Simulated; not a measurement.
# Ca2Br4In2OsSc6, PBE: a self-consistent calculation at fixed positions

Program: an electronic-structure code (development build), plane waves with its own PAW datasets. The cell is a stack of two films. It was generated, and needn't be a real material.

## Input

Lengths are in Å, energies in eV and positions fractional. Keys for the starting density, mixing and convergence are left out.

```yaml
crystal:
  lattice:
    - [3.955837, -0.001766, 0.000823]
    - [-0.003022, 6.768721, -0.000255]
    - [0.002817, -0.00051, 13.545788]
  atoms:
    - { symbol: Ca, position: [0.079284, 0.199163, 0.203546] }
    - { symbol: Ca, position: [0.563134, 0.671222, 0.430279] }
    - { symbol: Br, position: [0.075258, 0.463399, 0.344304] }
    - { symbol: Br, position: [0.123179, 0.933333, 0.047157] }
    - { symbol: Br, position: [0.570506, 0.964474, 0.28285] }
    - { symbol: Br, position: [0.609982, 0.409327, 0.110955] }
    - { symbol: In, position: [0.780004, 0.068591, 0.766843] }
    - { symbol: In, position: [0.781252, 0.540533, 0.610351] }
    - { symbol: Os, position: [0.292935, 0.553305, 0.907888] }
    - { symbol: Sc, position: [0.257386, 0.178814, 0.909195] }
    - { symbol: Sc, position: [0.261578, 0.250448, 0.630103] }
    - { symbol: Sc, position: [0.273192, 0.779313, 0.735936] }
    - { symbol: Sc, position: [0.802313, 0.799017, 0.911624] }
    - { symbol: Sc, position: [0.777433, 0.42896, 0.817443] }
    - { symbol: Sc, position: [0.755675, 0.944206, 0.570286] }
kpoints:
  mp_grid: { grid: [5, 3, 2], shift: [0.5, 0.5, 0.0] }
magnetization:
  spin_polarized: false
scf:
  occupations: { method: fermi_dirac, width: 0.0119 }
  lower_state_search: "off"
hamiltonian:
  pseudopotentials: { kind: paw }
  xc: pbe
basis:
  ecutwfc: 420
```

## Result

- Free energy: -50167.1642 eV per cell, -3344.4776 eV per atom (its zero depends on the PAW datasets)
- Energy extrapolated to zero smearing: -50167.1586 eV per cell
- Valence electrons: 156
- k-points at the start of the run: 16
- Spin: not polarised

Electrons near each atom are the smooth valence density's integral over a sphere (radii in Å: Ca 1.40, Br 1.40, In 1.40, Os 1.40, Sc 1.40). The spheres may overlap, only waves up to 11 Å⁻¹ are summed, and the values aren't ionic charges.

| Atom | Electrons |
|---|---|
| Ca 1 | 8.64 |
| Ca 2 | 8.66 |
| Br 3 | 6.23 |
| Br 4 | 6.28 |
| Br 5 | 6.18 |
| Br 6 | 6.13 |
| In 7 | 12.02 |
| In 8 | 11.80 |
| Os 9 | 15.15 |
| Sc 10 | 9.83 |
| Sc 11 | 9.58 |
| Sc 12 | 9.65 |
| Sc 13 | 10.02 |
| Sc 14 | 10.16 |
| Sc 15 | 9.64 |

Long-wave Fourier components of the smooth valence density, as its integral over the cell times exp(-iG·r), in electrons:

| h k l | d, Å | Re | Im |
|---|---|---|---|
| 0 0 1 | 13.546 | 9.64 | 41.4 |
| 0 0 2 | 6.773 | -9.11 | 10.6 |
| 0 1 0 | 6.769 | -6.07 | 0.86 |
| 0 1 -1 | 6.055 | 5.60 | -3.33 |
| 0 1 1 | 6.055 | -5.25 | -8.54 |
| 0 1 -2 | 4.788 | 4.13 | 25.1 |
| 0 1 2 | 4.787 | -21.0 | 3.30 |
| 0 0 3 | 4.515 | -3.53 | 23.7 |
| 1 0 0 | 3.956 | 2.03 | 5.86 |
| 1 0 1 | 3.798 | -1.13 | -15.4 |
| 1 0 -1 | 3.797 | 11.7 | -17.3 |
| 0 1 -3 | 3.756 | -5.55 | 9.85 |
| 0 1 3 | 3.756 | 7.86 | 1.11 |
| 1 -1 0 | 3.417 | 15.6 | 12.3 |

This state isn't known to be the ground state.
